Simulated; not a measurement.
# LuBi2As4Br, PBE: a self-consistent calculation at fixed positions

Program: an electronic-structure code (development build), plane waves with its own PAW datasets. The cell is a known structure type with other elements put in, at an estimated volume. It was generated, and needn't be a real material.

## Input

Lengths are in Å, energies in eV and positions fractional. Keys for the starting density, mixing and convergence are left out.

```yaml
crystal:
  lattice:
    - [4.248233, 0.0, 0.0]
    - [0.0, 4.248233, 0.0]
    - [0.0, 0.0, 10.087451]
  atoms:
    - { symbol: Lu, position: [0.0, 0.0, 0.0] }
    - { symbol: Bi, position: [0.5, 0.5, 0.7293] }
    - { symbol: Bi, position: [0.5, 0.5, 0.2707] }
    - { symbol: As, position: [0.5, 0.0, 0.854] }
    - { symbol: As, position: [0.0, 0.5, 0.854] }
    - { symbol: As, position: [0.5, 0.0, 0.146] }
    - { symbol: As, position: [0.0, 0.5, 0.146] }
    - { symbol: Br, position: [0.0, 0.0, 0.5] }
kpoints:
  mp_grid: { grid: [4, 4, 2], shift: [0.0, 0.0, 0.5] }
magnetization:
  spin_polarized: false
scf:
  occupations: { method: methfessel_paxton, width: 0.1372 }
  lower_state_search: "off"
hamiltonian:
  pseudopotentials: { kind: paw }
  xc: pbe
basis:
  ecutwfc: 420
```

## Result

- Free energy: -61727.0535 eV per cell, -7715.8817 eV per atom (its zero depends on the PAW datasets)
- Energy extrapolated to zero smearing: -61727.0522 eV per cell
- Valence electrons: 122
- k-points at the start of the run: 6
- Spin: not polarised

Electrons near each atom are the smooth valence density's integral over a sphere (radii in Å: Lu 1.40, Bi 1.40, As 1.40, Br 1.40). The spheres may overlap, only waves up to 11 Å⁻¹ are summed, and the values aren't ionic charges.

| Atom | Electrons |
|---|---|
| Lu 1 | 23.68 |
| Bi 2 | 13.18 |
| Bi 3 | 13.18 |
| As 4 | 14.59 |
| As 5 | 14.59 |
| As 6 | 14.59 |
| As 7 | 14.59 |
| Br 8 | 5.99 |

Long-wave Fourier components of the smooth valence density, as its integral over the cell times exp(-iG·r), in electrons:

| h k l | d, Å | Re | Im |
|---|---|---|---|
| 0 0 1 | 10.088 | 48.7 | 0.00 |
| 0 0 2 | 5.044 | -8.85 | 0.00 |
| 0 1 0 | 4.248 | 4.04 | 0.00 |
| 1 0 0 | 4.248 | 4.04 | 0.00 |
| 0 1 1 | 3.915 | 18.1 | 0.00 |
| 0 1 -1 | 3.915 | 18.1 | 0.00 |
| 1 0 1 | 3.915 | 18.1 | 0.00 |
| 1 0 -1 | 3.915 | 18.1 | 0.00 |
| 0 0 3 | 3.362 | -18.6 | 0.00 |
| 0 1 2 | 3.249 | 37.9 | 0.00 |
| 0 1 -2 | 3.249 | 37.9 | 0.00 |
| 1 0 2 | 3.249 | 37.9 | 0.00 |
| 1 0 -2 | 3.249 | 37.9 | 0.00 |
| 1 1 0 | 3.004 | -4.55 | 0.00 |

This state isn't known to be the ground state.
